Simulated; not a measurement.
# NdPd2, PBE: a self-consistent calculation at fixed positions

Program: an electronic-structure code (development build), plane waves with its own PAW datasets. The cell is a known structure type with other elements put in, then strained and with its atoms displaced. It was generated, and needn't be a real material.

## Input

Lengths are in Å, energies in eV and positions fractional. Keys for the starting density, mixing and convergence are left out.

```yaml
crystal:
  lattice:
    - [0.079546, 4.267358, -0.046382]
    - [4.056406, 0.079546, 0.029201]
    - [2.03228, 2.230149, -4.987327]
  atoms:
    - { symbol: Nd, position: [0.96984, 0.016383, 0.014122], spin: 3.0 }
    - { symbol: Pd, position: [0.77223, 0.263755, 0.516469], spin: -1.0 }
    - { symbol: Pd, position: [0.225983, 0.731706, 0.512959], spin: 1.0 }
kpoints:
  mp_grid: { grid: [5, 5, 4], shift: [0.5, 0.5, 0.5] }
magnetization:
  spin_polarized: true
scf:
  occupations: { method: fermi_dirac, width: 0.028 }
hamiltonian:
  pseudopotentials: { kind: paw }
  xc: pbe
basis:
  ecutwfc: 420
```

## Result

- Free energy: -21277.4268 eV per cell, -7092.4756 eV per atom (its zero depends on the PAW datasets)
- Energy extrapolated to zero smearing: -21277.4180 eV per cell
- Valence electrons: 50
- k-points at the start of the run: 50
- Spin: collinear
- Total spin moment of the cell: about 3.5 μB

Electrons near each atom are the smooth valence density's integral over a sphere (radii in Å: Nd 1.40, Pd 1.40). The spheres may overlap, only waves up to 11 Å⁻¹ are summed, and the values aren't ionic charges. The spin moments are the program's own, from other spheres that don't overlap.

| Atom | Electrons | Spin moment, μB |
|---|---|---|
| Nd 1 | 11.44 | 3.42 |
| Pd 2 | 17.10 | -0.06 |
| Pd 3 | 17.11 | -0.06 |

Long-wave Fourier components of the smooth valence density, as its integral over the cell times exp(-iG·r), in electrons:

| h k l | d, Å | Re | Im |
|---|---|---|---|
| 0 0 1 | 4.977 | -20.4 | 1.94 |
| 1 0 1 | 3.952 | 4.30 | 1.24 |
| 1 0 0 | 3.888 | 12.4 | 1.63 |
| 0 1 0 | 3.774 | 5.54 | -0.89 |
| 0 1 1 | 3.735 | 11.1 | -1.80 |
| 1 1 1 | 2.996 | -15.7 | 1.62 |
| 1 -1 0 | 2.883 | -16.4 | 2.05 |
| 1 0 2 | 2.648 | 8.99 | -0.56 |
| 1 0 -1 | 2.591 | 2.48 | 1.21 |
| 0 1 -1 | 2.587 | 7.22 | 0.12 |
| 1 1 2 | 2.572 | 24.6 | -3.70 |
| 1 1 0 | 2.562 | 24.9 | 0.86 |
| 0 1 2 | 2.549 | 2.67 | -1.05 |
| 1 -1 1 | 2.523 | 24.9 | -0.93 |

This state isn't known to be the ground state. An open f shell has many self-consistent states, and a run often ends in a higher one.
